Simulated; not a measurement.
# S2CAsOH4, a composed functional: a self-consistent calculation at fixed positions

Program: an electronic-structure code (development build), plane waves with its own PAW datasets. The system is an isolated atom, molecule or cluster in a periodic box.

## Input

Lengths are in Å, energies in eV and positions fractional. Keys for the starting density, mixing and convergence are left out.

```yaml
crystal:
  lattice:
    - [9.160021, 0.0, 0.0]
    - [0.0, 11.940893, 0.0]
    - [0.0, 0.0, 12.465896]
  atoms:
    - { symbol: S, position: [0.555487718, 0.468936939, 0.692981281] }
    - { symbol: S, position: [0.413720484, 0.581154318, 0.622622787] }
    - { symbol: C, position: [0.41266877, 0.520541405, 0.485122131], spin: 1.0 }
    - { symbol: As, position: [0.58733123, 0.569424865, 0.410306251] }
    - { symbol: O, position: [0.455347813, 0.35261103, 0.674786769] }
    - { symbol: H, position: [0.413915373, 0.432757527, 0.493755891] }
    - { symbol: H, position: [0.557587398, 0.510899678, 0.307018719] }
    - { symbol: H, position: [0.530962089, 0.686993377, 0.377813789] }
    - { symbol: H, position: [0.488867872, 0.313006623, 0.611076503] }
kpoints:
  mp_grid: { grid: [1, 1, 1], shift: [0.0, 0.0, 0.0] }
magnetization:
  spin_polarized: true
scf:
  occupations: { method: fermi_dirac, width: 0.0195 }
hamiltonian:
  pseudopotentials: { kind: paw }
  xc: { exchange: pbe, correlation: pbe }
basis:
  ecutwfc: 420
```

## Result

- Free energy: -7538.1418 eV per cell, -837.5713 eV per atom (its zero depends on the PAW datasets)
- Energy extrapolated to zero smearing: -7538.1418 eV per cell
- Valence electrons: 41
- k-points at the start of the run: 1
- Spin: collinear
- Total spin moment of the cell: about 1.0 μB

Electrons near each atom are the smooth valence density's integral over a sphere (radii in Å: S 1.32, C 1.06, As 1.40, O 0.95, H 0.66). The spheres may overlap, only waves up to 11 Å⁻¹ are summed, and the values aren't ionic charges. The spin moments are the program's own, from other spheres that don't overlap.

| Atom | Electrons | Spin moment, μB |
|---|---|---|
| S 1 | 5.76 | 0.03 |
| S 2 | 5.53 | 0.00 |
| C 3 | 3.97 | 0.13 |
| As 4 | 14.49 | 0.01 |
| O 5 | 5.87 | 0.00 |
| H 6 | 0.92 | 0.00 |
| H 7 | 0.72 | 0.01 |
| H 8 | 0.67 | 0.02 |
| H 9 | 1.03 | 0.00 |

Long-wave Fourier components of the smooth valence density, as its integral over the cell times exp(-iG·r), in electrons:

| h k l | d, Å | Re | Im |
|---|---|---|---|
| 0 0 1 | 12.466 | -27.6 | 5.53 |
| 0 1 0 | 11.941 | -33.7 | 3.36 |
| 1 0 0 | 9.160 | -34.2 | 2.74 |
| 0 1 1 | 8.623 | 30.8 | -7.96 |
| 0 1 -1 | 8.623 | 15.4 | -1.43 |
| 1 0 1 | 7.381 | 28.5 | -6.99 |
| 1 0 -1 | 7.381 | 16.9 | 3.17 |
| 1 1 0 | 7.268 | 25.0 | -5.04 |
| 1 -1 0 | 7.268 | 30.8 | -0.90 |
| 1 1 1 | 6.279 | -28.1 | 10.0 |
| 1 1 -1 | 6.279 | -5.31 | 0.68 |
| 1 -1 1 | 6.279 | -18.5 | -0.30 |
| 1 -1 -1 | 6.279 | -23.6 | -2.99 |
| 0 0 2 | 6.233 | 2.66 | 0.85 |

This state isn't known to be the ground state.
